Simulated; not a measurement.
# PtCoO2, r2SCAN +U: a self-consistent calculation at fixed positions

Program: an electronic-structure code (development build), plane waves with its own PAW datasets. The cell is a known structure type with other elements put in, then strained and with its atoms displaced. It was generated, and needn't be a real material.

## Input

Lengths are in Å, energies in eV and positions fractional. Keys for the starting density, mixing and convergence are left out.

```yaml
crystal:
  lattice:
    - [1.425122, 2.459801, -0.00313]
    - [-1.436412, 2.466319, -0.002307]
    - [0.002039, -1.648615, 5.999066]
  atoms:
    - { symbol: Pt, position: [0.882916, 0.976309, 0.983475] }
    - { symbol: Co, position: [0.516476, 0.605149, 0.528706] }
    - { symbol: O, position: [0.027484, 0.118174, 0.336305] }
    - { symbol: O, position: [0.944507, 0.942136, 0.68276] }
kpoints:
  mp_grid: { grid: [7, 7, 3], shift: [0.5, 0.0, 0.0] }
magnetization:
  spin_polarized: true
scf:
  occupations: { method: fermi_dirac }
hamiltonian:
  pseudopotentials: { kind: paw }
  xc: r2scan
  hubbard:
    projectors: all-electron-ortho-atomic
    sites: [{ species: Co, l: d, u_eff: 2.7 }]
basis:
  ecutwfc: 500
```

## Result

- Free energy: -18801.5379 eV per cell, -4700.3845 eV per atom (its zero depends on the PAW datasets)
- Energy extrapolated to zero smearing: -18801.5156 eV per cell
- Valence electrons: 47
- k-points at the start of the run: 74
- Spin: collinear
- Total spin moment of the cell: about 2.1 μB

Electrons near each atom are the smooth valence density's integral over a sphere (radii in Å: Pt 1.40, Co 1.39, O 0.95). The spheres may overlap, only waves up to 11 Å⁻¹ are summed, and the values aren't ionic charges. The spin moments are the program's own, from other spheres that don't overlap.

| Atom | Electrons | Spin moment, μB |
|---|---|---|
| Pt 1 | 17.12 | -0.07 |
| Co 2 | 17.76 | 1.98 |
| O 3 | 5.72 | -0.07 |
| O 4 | 5.93 | 0.03 |

Eigenvalues of the Hubbard occupation matrices (spin up; spin down):

- Co 2 3d: 0.74 0.96 0.99 0.99 0.99; 0.12 0.18 0.25 0.98 0.99

Long-wave Fourier components of the smooth valence density, as its integral over the cell times exp(-iG·r), in electrons:

| h k l | d, Å | Re | Im |
|---|---|---|---|
| 0 0 1 | 5.997 | -4.80 | 4.65 |
| 0 0 2 | 2.999 | 17.3 | -1.50 |
| 0 1 0 | 2.456 | 6.08 | 6.91 |
| 1 0 0 | 2.446 | 2.58 | 7.54 |
| 1 1 -1 | 2.441 | -0.71 | 12.0 |
| 0 1 -1 | 2.390 | 18.5 | -4.75 |
| 1 0 -1 | 2.382 | 16.0 | 5.45 |
| 1 1 0 | 2.374 | 18.1 | -1.65 |
| 0 1 1 | 2.171 | 8.26 | -4.38 |
| 1 0 1 | 2.163 | 10.0 | 2.39 |
| 1 1 -2 | 2.162 | 8.53 | 0.46 |
| 0 1 -2 | 2.042 | -8.29 | 2.85 |
| 1 0 -2 | 2.038 | -8.32 | -0.10 |
| 1 1 1 | 2.030 | -7.96 | 14.3 |

This state isn't known to be the ground state.
